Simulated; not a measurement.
# K2F6PtBe, r2SCAN: a self-consistent calculation at fixed positions

Program: an electronic-structure code (development build), plane waves with its own PAW datasets. The cell is a known structure type with other elements put in, at an estimated volume. It was generated, and needn't be a real material.

## Input

Lengths are in Å, energies in eV and positions fractional. Keys for the starting density, mixing and convergence are left out.

```yaml
crystal:
  lattice:
    - [0.0, 4.038934, 4.038934]
    - [4.038934, 0.0, 4.038934]
    - [4.038934, 4.038934, 0.0]
  atoms:
    - { symbol: K, position: [0.25, 0.25, 0.25] }
    - { symbol: K, position: [0.75, 0.75, 0.75] }
    - { symbol: F, position: [0.762, 0.238, 0.238] }
    - { symbol: F, position: [0.238, 0.762, 0.238] }
    - { symbol: F, position: [0.238, 0.762, 0.762] }
    - { symbol: F, position: [0.762, 0.238, 0.762] }
    - { symbol: F, position: [0.238, 0.238, 0.762] }
    - { symbol: F, position: [0.762, 0.762, 0.238] }
    - { symbol: Pt, position: [0.0, 0.0, 0.0] }
    - { symbol: Be, position: [0.5, 0.5, 0.5] }
kpoints:
  mp_grid: { grid: [4, 4, 4], shift: [0.0, 0.0, 0.0] }
magnetization:
  spin_polarized: false
scf:
  occupations: { method: tetrahedron }
  lower_state_search: "off"
hamiltonian:
  pseudopotentials: { kind: paw }
  xc: r2scan
basis:
  ecutwfc: 500
```

## Result

- Free energy: -20574.6594 eV per cell, -2057.4659 eV per atom (its zero depends on the PAW datasets)
- Valence electrons: 80
- k-points at the start of the run: 8
- Spin: not polarised

Electrons near each atom are the smooth valence density's integral over a sphere (radii in Å: K 1.40, F 0.96, Pt 1.40, Be 1.31). The spheres may overlap, only waves up to 11 Å⁻¹ are summed, and the values aren't ionic charges.

| Atom | Electrons |
|---|---|
| K 1 | 7.84 |
| K 2 | 7.84 |
| F 3 | 6.79 |
| F 4 | 6.79 |
| F 5 | 6.79 |
| F 6 | 6.79 |
| F 7 | 6.79 |
| F 8 | 6.79 |
| Pt 9 | 18.07 |
| Be 10 | 1.32 |

Long-wave Fourier components of the smooth valence density, as its integral over the cell times exp(-iG·r), in electrons:

| h k l | d, Å | Re | Im |
|---|---|---|---|
| 0 0 1 | 4.664 | 16.1 | 0.00 |
| 0 1 0 | 4.664 | 16.1 | 0.00 |
| 1 0 0 | 4.664 | 16.1 | 0.00 |
| 1 1 1 | 4.664 | 16.1 | 0.00 |
| 0 1 1 | 4.039 | 14.0 | 0.00 |
| 1 0 1 | 4.039 | 14.0 | 0.00 |
| 1 1 0 | 4.039 | 14.0 | 0.00 |
| 0 1 -1 | 2.856 | 9.76 | 0.00 |
| 1 0 -1 | 2.856 | 9.76 | 0.00 |
| 1 1 2 | 2.856 | 9.76 | 0.00 |
| 1 -1 0 | 2.856 | 9.76 | 0.00 |
| 1 2 1 | 2.856 | 9.76 | 0.00 |
| 2 1 1 | 2.856 | 9.76 | 0.00 |
| 0 1 2 | 2.436 | 7.89 | 0.00 |

This state isn't known to be the ground state.
